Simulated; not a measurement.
# In2Br6, PBE: a self-consistent calculation at fixed positions

Program: an electronic-structure code (development build), plane waves with its own PAW datasets. The cell is a known structure type with other elements put in, then strained and with its atoms displaced. It was generated, and needn't be a real material.

## Input

Lengths are in Å, energies in eV and positions fractional. Keys for the starting density, mixing and convergence are left out.

```yaml
crystal:
  lattice:
    - [3.215374, 5.539786, 0.003485]
    - [3.196859, -5.529075, -0.030722]
    - [2.125663, -0.014784, -6.069521]
  atoms:
    - { symbol: In, position: [0.171744, 0.818372, 0.536674] }
    - { symbol: In, position: [0.750587, 0.108002, 0.525433] }
    - { symbol: Br, position: [0.570554, 0.9294, 0.259226] }
    - { symbol: Br, position: [0.046512, 0.397346, 0.731575] }
    - { symbol: Br, position: [0.37235, 0.058715, 0.766882] }
    - { symbol: Br, position: [0.912699, 0.595327, 0.252055] }
    - { symbol: Br, position: [0.801364, 0.855597, 0.725528] }
    - { symbol: Br, position: [0.216423, 0.182378, 0.199909] }
kpoints:
  mp_grid: { grid: [4, 4, 3], shift: [0.0, 0.5, 0.0] }
magnetization:
  spin_polarized: false
scf:
  occupations: { method: gaussian, width: 0.0278 }
  lower_state_search: "off"
hamiltonian:
  pseudopotentials: { kind: paw }
  xc: pbe
basis:
  ecutwfc: 420
```

## Result

- Free energy: -27896.0009 eV per cell, -3487.0001 eV per atom (its zero depends on the PAW datasets)
- Energy extrapolated to zero smearing: -27896.0009 eV per cell
- Valence electrons: 68
- k-points at the start of the run: 24
- Spin: not polarised

Electrons near each atom are the smooth valence density's integral over a sphere (radii in Å: In 1.40, Br 1.40). The spheres may overlap, only waves up to 11 Å⁻¹ are summed, and the values aren't ionic charges.

| Atom | Electrons |
|---|---|
| In 1 | 11.69 |
| In 2 | 12.04 |
| Br 3 | 6.26 |
| Br 4 | 6.23 |
| Br 5 | 6.27 |
| Br 6 | 6.08 |
| Br 7 | 6.58 |
| Br 8 | 6.10 |

Long-wave Fourier components of the smooth valence density, as the integral over the cell of the density times exp(-iG·r), in electrons:

| h k l | d, Å | Re | Im |
|---|---|---|---|
| 0 0 1 | 6.060 | -21.1 | 4.08 |
| 1 -1 0 | 5.534 | -13.5 | -0.92 |
| 1 0 0 | 5.316 | 8.90 | 0.70 |
| 0 1 0 | 5.292 | 18.8 | 2.37 |
| 0 1 1 | 4.742 | -10.5 | -1.10 |
| 1 0 1 | 4.739 | -4.44 | -0.78 |
| 1 -1 -1 | 4.099 | 14.1 | 0.58 |
| 1 -1 1 | 4.074 | 10.1 | -3.43 |
| 1 0 -1 | 3.520 | -4.94 | -5.46 |
| 0 1 -1 | 3.505 | -9.43 | -6.62 |
| 1 1 1 | 3.159 | -15.5 | -3.67 |
| 2 -1 0 | 3.156 | -15.1 | -3.89 |
| 1 -2 0 | 3.142 | -12.1 | 4.09 |
| 0 1 2 | 3.047 | 5.31 | -1.71 |

This state isn't known to be the ground state.
